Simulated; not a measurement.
# Ni4Si4, r2SCAN0: a self-consistent calculation at fixed positions

Program: an electronic-structure code (development build), plane waves with its own PAW datasets. The cell is a known structure type with other elements put in, at an estimated volume. It was generated, and needn't be a real material.

## Input

Lengths are in Å, energies in eV and positions fractional. Keys for the starting density, mixing and convergence are left out.

```yaml
crystal:
  lattice:
    - [4.363525, 0.0, 0.0]
    - [0.0, 4.363525, 0.0]
    - [0.0, 0.0, 4.363525]
  atoms:
    - { symbol: Ni, position: [0.14, 0.14, 0.14] }
    - { symbol: Ni, position: [0.36, 0.86, 0.64] }
    - { symbol: Ni, position: [0.64, 0.36, 0.86] }
    - { symbol: Ni, position: [0.86, 0.64, 0.36] }
    - { symbol: Si, position: [0.843, 0.843, 0.843] }
    - { symbol: Si, position: [0.657, 0.157, 0.343] }
    - { symbol: Si, position: [0.343, 0.657, 0.157] }
    - { symbol: Si, position: [0.157, 0.343, 0.657] }
kpoints:
  mp_grid: { grid: [3, 3, 3], shift: [0, 0, 0] }
magnetization:
  spin_polarized: false
scf:
  occupations: { method: fermi_dirac }
hamiltonian:
  pseudopotentials: { kind: paw }
  xc: r2scan0
basis:
  ecutwfc: 500
```

## Result

The hybrid ran on the mesh above. Its free energy and density were then corrected to a 4×4×4 mesh, by adding the change that an r2SCAN run showed between the two meshes.

- Free energy: -25927.6132 eV per cell, -3240.9517 eV per atom (its zero depends on the PAW datasets)
- Valence electrons: 88
- k-points at the start of the run: 4
- Spin: not polarised

Electrons near each atom are the smooth valence density's integral over a sphere (radii in Å: Ni 1.38, Si 1.40). The spheres may overlap, only waves up to 11 Å⁻¹ are summed, and the values aren't ionic charges.

| Atom | Electrons |
|---|---|
| Ni 1 | 18.59 |
| Ni 2 | 18.59 |
| Ni 3 | 18.59 |
| Ni 4 | 18.59 |
| Si 5 | 4.05 |
| Si 6 | 4.05 |
| Si 7 | 4.05 |
| Si 8 | 4.05 |

Long-wave Fourier components of the smooth valence density, as its integral over the cell times exp(-iG·r), in electrons:

| h k l | d, Å | Re | Im |
|---|---|---|---|
| 0 1 1 | 3.086 | 0.00 | -25.2 |
| 0 1 -1 | 3.086 | 0.00 | -25.2 |
| 1 0 1 | 3.086 | 0.00 | -25.2 |
| 1 0 -1 | 3.086 | 0.00 | 25.2 |
| 1 1 0 | 3.086 | 0.00 | -25.2 |
| 1 -1 0 | 3.086 | 0.00 | -25.2 |
| 1 1 1 | 2.519 | 13.3 | 21.6 |
| 1 1 -1 | 2.519 | 13.3 | -21.6 |
| 1 -1 1 | 2.519 | 13.3 | -21.6 |
| 1 -1 -1 | 2.519 | 13.3 | 21.6 |
| 0 0 2 | 2.182 | -8.71 | 0.00 |
| 0 2 0 | 2.182 | -8.71 | 0.00 |
| 2 0 0 | 2.182 | -8.71 | 0.00 |
| 0 1 2 | 1.951 | 0.00 | -25.9 |

This state isn't known to be the ground state.
